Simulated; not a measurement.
# Pr3Zn2As4, PBE: a self-consistent calculation at fixed positions

Program: an electronic-structure code (development build), plane waves with its own PAW datasets. The cell is a known structure type with other elements put in, at an estimated volume. It was generated, and needn't be a real material.

## Input

Lengths are in Å, energies in eV and positions fractional. Keys for the starting density, mixing and convergence are left out.

```yaml
crystal:
  lattice:
    - [0.0, 4.31618516, 0.0]
    - [8.11756067, -2.15809258, 0.0]
    - [2.72584179, 0.0, -6.37616224]
  atoms:
    - { symbol: Pr, position: [0.1437, 0.2874, 0.41856] }
    - { symbol: Pr, position: [0.8563, 0.7126, 0.58144] }
    - { symbol: Pr, position: [0.0, 0.0, 0.0] }
    - { symbol: Zn, position: [0.32838, 0.65676, 0.96341] }
    - { symbol: Zn, position: [0.67162, 0.34324, 0.03659] }
    - { symbol: As, position: [0.20638, 0.41276, 0.83267] }
    - { symbol: As, position: [0.79362, 0.58724, 0.16733] }
    - { symbol: As, position: [0.48895, 0.9779, 0.67972] }
    - { symbol: As, position: [0.51105, 0.0221, 0.32028] }
kpoints:
  mp_grid: { grid: [4, 3, 3], shift: [0.0, 0.0, 0.5] }
magnetization:
  spin_polarized: true
scf:
  occupations: { method: fermi_dirac }
hamiltonian:
  pseudopotentials: { kind: paw }
  xc: pbe
basis:
  ecutwfc: 420
```

## Result

- Free energy: -46873.9203 eV per cell, -5208.2134 eV per atom (its zero depends on the PAW datasets)
- Energy extrapolated to zero smearing: -46873.6630 eV per cell
- Valence electrons: 123
- k-points at the start of the run: 19
- Spin: collinear
- Total spin moment of the cell: about 8.0 μB

Electrons near each atom are the smooth valence density's integral over a sphere (radii in Å: Pr 1.40, Zn 1.40, As 1.40). The spheres may overlap, only waves up to 11 Å⁻¹ are summed, and the values aren't ionic charges. The spin moments are the program's own, from other spheres that don't overlap.

| Atom | Electrons | Spin moment, μB |
|---|---|---|
| Pr 1 | 10.42 | 2.43 |
| Pr 2 | 10.42 | 2.43 |
| Pr 3 | 10.47 | 2.33 |
| Zn 4 | 11.41 | 0.01 |
| Zn 5 | 11.41 | 0.01 |
| As 6 | 14.20 | -0.03 |
| As 7 | 14.20 | -0.03 |
| As 8 | 14.19 | -0.02 |
| As 9 | 14.19 | -0.02 |

Long-wave Fourier components of the smooth valence density, as its integral over the cell times exp(-iG·r), in electrons:

| h k l | d, Å | Re | Im |
|---|---|---|---|
| 0 1 0 | 7.464 | -2.61 | 0.00 |
| 0 0 1 | 6.376 | 15.4 | 0.00 |
| 0 1 1 | 6.199 | -25.1 | 0.00 |
| 1 0 0 | 4.146 | -8.53 | 0.00 |
| 1 -1 0 | 4.146 | -8.54 | 0.00 |
| 0 1 -1 | 4.115 | -16.1 | 0.00 |
| 0 2 1 | 3.973 | -8.33 | 0.00 |
| 0 2 0 | 3.732 | 19.5 | 0.00 |
| 1 0 1 | 3.664 | 22.1 | 0.00 |
| 1 -1 -1 | 3.664 | 22.2 | 0.00 |
| 0 1 2 | 3.465 | 8.59 | 0.00 |
| 1 0 -1 | 3.315 | -14.6 | 0.00 |
| 1 -1 1 | 3.315 | -14.6 | 0.00 |
| 1 1 1 | 3.264 | 22.8 | 0.00 |

This state isn't known to be the ground state. An open f shell has many self-consistent states, and a run often ends in a higher one.
